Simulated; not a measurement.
# Sb8Ti4, a composed functional: a self-consistent calculation at fixed positions

Program: an electronic-structure code (development build), plane waves with its own PAW datasets. The cell is a slab in vacuum. It was generated, and needn't be a real material.

## Input

Lengths are in Å, energies in eV and positions fractional. Keys for the starting density, mixing and convergence are left out.

```yaml
crystal:
  lattice:
    - [5.416839, 0.0, 0.0]
    - [-1.709633, 5.239332, 0.0]
    - [0.0, 0.0, 18.669861]
  atoms:
    - { symbol: Sb, position: [0.443798, 0.800021, 0.138] }
    - { symbol: Sb, position: [0.049109, 0.226612, 0.352107] }
    - { symbol: Sb, position: [0.098824, 0.186696, 0.212906] }
    - { symbol: Sb, position: [0.627274, 0.564712, 0.413493] }
    - { symbol: Sb, position: [0.005254, 0.68562, 0.079466] }
    - { symbol: Sb, position: [0.524033, 0.114706, 0.292795] }
    - { symbol: Sb, position: [0.428637, 0.256413, 0.032601] }
    - { symbol: Sb, position: [0.963636, 0.666083, 0.257498] }
    - { symbol: Ti, position: [0.686269, 0.343786, 0.162032] }
    - { symbol: Ti, position: [0.238611, 0.69476, 0.410827] }
    - { symbol: Ti, position: [0.88469, 0.18243, 0.05066] }
    - { symbol: Ti, position: [0.472602, 0.574316, 0.279309] }
kpoints:
  mp_grid: { grid: [4, 4, 1], shift: [0.0, 0.5, 0.0] }
magnetization:
  spin_polarized: false
scf:
  occupations: { method: fermi_dirac, width: 0.1108 }
  lower_state_search: "off"
hamiltonian:
  pseudopotentials: { kind: paw }
  xc: { exchange: r2scan, correlation: pbe }
basis:
  ecutwfc: 500
```

## Result

- Free energy: -62002.7240 eV per cell, -5166.8937 eV per atom (its zero depends on the PAW datasets)
- Energy extrapolated to zero smearing: -62002.5685 eV per cell
- Valence electrons: 168
- k-points at the start of the run: 8
- Spin: not polarised

Electrons near each atom are the smooth valence density's integral over a sphere (radii in Å: Sb 1.40, Ti 1.40). The spheres may overlap, only waves up to 11 Å⁻¹ are summed, and the values aren't ionic charges.

| Atom | Electrons |
|---|---|
| Sb 1 | 13.26 |
| Sb 2 | 13.30 |
| Sb 3 | 13.36 |
| Sb 4 | 13.28 |
| Sb 5 | 13.37 |
| Sb 6 | 13.30 |
| Sb 7 | 13.17 |
| Sb 8 | 13.34 |
| Ti 9 | 11.20 |
| Ti 10 | 10.79 |
| Ti 11 | 10.80 |
| Ti 12 | 11.22 |

Long-wave Fourier components of the smooth valence density, as its integral over the cell times exp(-iG·r), in electrons:

| h k l | d, Å | Re | Im |
|---|---|---|---|
| 0 0 1 | 18.670 | 19.5 | -116 |
| 0 0 2 | 9.335 | -19.5 | -5.69 |
| 0 0 3 | 6.223 | 18.5 | -23.8 |
| 0 1 0 | 5.239 | -17.2 | -9.01 |
| 1 0 0 | 5.150 | -3.12 | -2.97 |
| 0 1 1 | 5.045 | 6.44 | -3.20 |
| 0 1 -1 | 5.045 | 14.6 | -24.3 |
| 1 0 1 | 4.964 | 1.72 | 4.03 |
| 1 0 -1 | 4.964 | 6.14 | 2.98 |
| 0 0 4 | 4.668 | -2.43 | -15.7 |
| 0 1 2 | 4.569 | -4.10 | -7.78 |
| 0 1 -2 | 4.569 | -1.41 | 10.3 |
| 1 0 2 | 4.509 | 4.01 | -2.96 |
| 1 0 -2 | 4.509 | -8.15 | 5.43 |

This state isn't known to be the ground state.
